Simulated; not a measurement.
# Yb4Au4Sb4, PBE: a self-consistent calculation at fixed positions

Program: an electronic-structure code (development build), plane waves with its own PAW datasets. The cell matches entry 1510287 of the Crystallography Open Database, at 1.046 times its volume per atom.

## Input

Lengths are in Å, energies in eV and positions fractional. Keys for the starting density, mixing and convergence are left out.

```yaml
crystal:
  lattice:
    - [4.51922353, 0.0, 0.0]
    - [-2.25961177, 3.91376736, 0.0]
    - [0.0, 0.0, 16.23144302]
  atoms:
    - { symbol: Yb, position: [0.0, 0.0, 0.125] }
    - { symbol: Yb, position: [0.0, 0.0, 0.625] }
    - { symbol: Yb, position: [0.0, 0.0, 0.375] }
    - { symbol: Yb, position: [0.0, 0.0, 0.875] }
    - { symbol: Au, position: [0.3333, 0.6667, 0.022] }
    - { symbol: Au, position: [0.3333, 0.6667, 0.522] }
    - { symbol: Au, position: [0.6666, 0.3333, 0.272] }
    - { symbol: Au, position: [0.6666, 0.3333, 0.772] }
    - { symbol: Sb, position: [0.3333, 0.6667, 0.24] }
    - { symbol: Sb, position: [0.3333, 0.6667, 0.74] }
    - { symbol: Sb, position: [0.6666, 0.3333, 0.49] }
    - { symbol: Sb, position: [0.6666, 0.3333, 0.99] }
kpoints:
  mp_grid: { grid: [5, 5, 2], shift: [0.0, 0.0, 0.0] }
magnetization:
  spin_polarized: true
scf:
  occupations: { method: fermi_dirac }
hamiltonian:
  pseudopotentials: { kind: paw }
  xc: pbe
basis:
  ecutwfc: 420
```

## Result

- Free energy: -133724.1601 eV per cell, -11143.6800 eV per atom (its zero depends on the PAW datasets)
- Energy extrapolated to zero smearing: -133724.0087 eV per cell
- Valence electrons: 232
- k-points at the start of the run: 18
- Spin: collinear, with every site's spin moment under 0.01 μB

Electrons near each atom are the smooth valence density's integral over a sphere (radii in Å: Yb 1.40, Au 1.40, Sb 1.40). The spheres may overlap, only waves up to 11 Å⁻¹ are summed, and the values aren't ionic charges.

| Atom | Electrons |
|---|---|
| Yb 1 | 22.04 |
| Yb 2 | 22.04 |
| Yb 3 | 22.04 |
| Yb 4 | 22.04 |
| Au 5 | 18.02 |
| Au 6 | 18.02 |
| Au 7 | 18.02 |
| Au 8 | 18.02 |
| Sb 9 | 13.31 |
| Sb 10 | 13.31 |
| Sb 11 | 13.31 |
| Sb 12 | 13.31 |

Long-wave Fourier components of the smooth valence density, as its integral over the cell times exp(-iG·r), in electrons:

| h k l | d, Å | Re | Im |
|---|---|---|---|
| 0 0 4 | 4.058 | 15.3 | -19.5 |
| 0 1 0 | 3.914 | 25.2 | 0.00 |
| 1 0 0 | 3.914 | 25.1 | -0.02 |
| 1 -1 0 | 3.914 | 25.1 | -0.02 |
| 0 1 2 | 3.525 | 17.0 | 9.71 |
| 0 1 -2 | 3.525 | -17.0 | 9.71 |
| 1 0 2 | 3.525 | -17.0 | -9.71 |
| 1 0 -2 | 3.525 | 17.0 | -9.70 |
| 1 -1 2 | 3.525 | 17.0 | 9.71 |
| 1 -1 -2 | 3.525 | -17.0 | 9.70 |
| 0 1 4 | 2.817 | -98.3 | 7.32 |
| 0 1 -4 | 2.817 | -98.3 | -7.32 |
| 1 0 4 | 2.817 | -98.3 | 7.31 |
| 1 0 -4 | 2.817 | -98.3 | -7.33 |

This state isn't known to be the ground state.
